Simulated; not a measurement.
# Cu4Nd4Mg2, PBE: a self-consistent calculation at fixed positions

Program: an electronic-structure code (development build), plane waves with its own PAW datasets. The cell is strained, with displaced atoms. It was generated, and needn't be a real material.

## Input

Lengths are in Å, energies in eV and positions fractional. Keys for the starting density, mixing and convergence are left out.

```yaml
crystal:
  lattice:
    - [7.667934, 0.213379, -0.029613]
    - [0.213379, 7.42113, -0.031488]
    - [-0.014612, -0.015537, 4.003033]
  atoms:
    - { symbol: Cu, position: [0.354677, 0.86867, 0.983392] }
    - { symbol: Cu, position: [0.129855, 0.36003, 0.05136] }
    - { symbol: Cu, position: [0.590115, 0.13542, 0.041186] }
    - { symbol: Cu, position: [0.883083, 0.599335, 0.003527] }
    - { symbol: Nd, position: [0.161985, 0.698839, 0.472608] }
    - { symbol: Nd, position: [0.318277, 0.173105, 0.484903] }
    - { symbol: Nd, position: [0.840239, 0.301548, 0.395814] }
    - { symbol: Nd, position: [0.679252, 0.852695, 0.44366] }
    - { symbol: Mg, position: [0.985685, 0.031114, 0.913663] }
    - { symbol: Mg, position: [0.493105, 0.479899, 0.01648] }
kpoints:
  mp_grid: { grid: [3, 3, 5], shift: [0.5, 0.0, 0.0] }
magnetization:
  spin_polarized: true
scf:
  occupations: { method: fermi_dirac }
hamiltonian:
  pseudopotentials: { kind: paw }
  xc: pbe
basis:
  ecutwfc: 420
```

## Result

- Free energy: -59672.4213 eV per cell, -5967.2421 eV per atom (its zero depends on the PAW datasets)
- Energy extrapolated to zero smearing: -59672.0693 eV per cell
- Valence electrons: 152
- k-points at the start of the run: 23
- Spin: collinear
- Total spin moment of the cell: about 15.1 μB

Electrons near each atom are the smooth valence density's integral over a sphere (radii in Å: Cu 1.40, Nd 1.40, Mg 1.40). The spheres may overlap, only waves up to 11 Å⁻¹ are summed, and the values aren't ionic charges. The spin moments are the program's own, from other spheres that don't overlap.

| Atom | Electrons | Spin moment, μB |
|---|---|---|
| Cu 1 | 18.48 | 0.03 |
| Cu 2 | 18.64 | 0.02 |
| Cu 3 | 18.62 | 0.03 |
| Cu 4 | 18.47 | 0.01 |
| Nd 5 | 11.59 | 3.35 |
| Nd 6 | 11.69 | 3.24 |
| Nd 7 | 11.68 | 3.25 |
| Nd 8 | 11.60 | 3.33 |
| Mg 9 | 9.04 | 0.04 |
| Mg 10 | 8.93 | 0.02 |

Long-wave Fourier components of the smooth valence density, as its integral over the cell times exp(-iG·r), in electrons:

| h k l | d, Å | Re | Im |
|---|---|---|---|
| 1 0 0 | 7.659 | 2.13 | -5.43 |
| 0 1 0 | 7.412 | 3.15 | -7.73 |
| 1 1 0 | 5.483 | -24.7 | -0.98 |
| 1 -1 0 | 5.182 | -27.4 | -3.27 |
| 0 0 1 | 4.003 | 45.5 | -15.6 |
| 2 0 0 | 3.829 | 0.64 | 2.98 |
| 0 2 0 | 3.706 | -6.77 | 0.73 |
| 1 0 -1 | 3.558 | -6.96 | -4.07 |
| 1 0 1 | 3.537 | 1.80 | -0.82 |
| 0 1 -1 | 3.534 | 2.53 | -11.4 |
| 0 1 1 | 3.511 | -15.3 | 1.67 |
| 2 1 0 | 3.483 | -21.2 | -10.2 |
| 1 2 0 | 3.412 | 21.4 | 5.53 |
| 2 -1 0 | 3.326 | 17.0 | 6.14 |

This state isn't known to be the ground state. An open f shell has many self-consistent states, and a run often ends in a higher one.
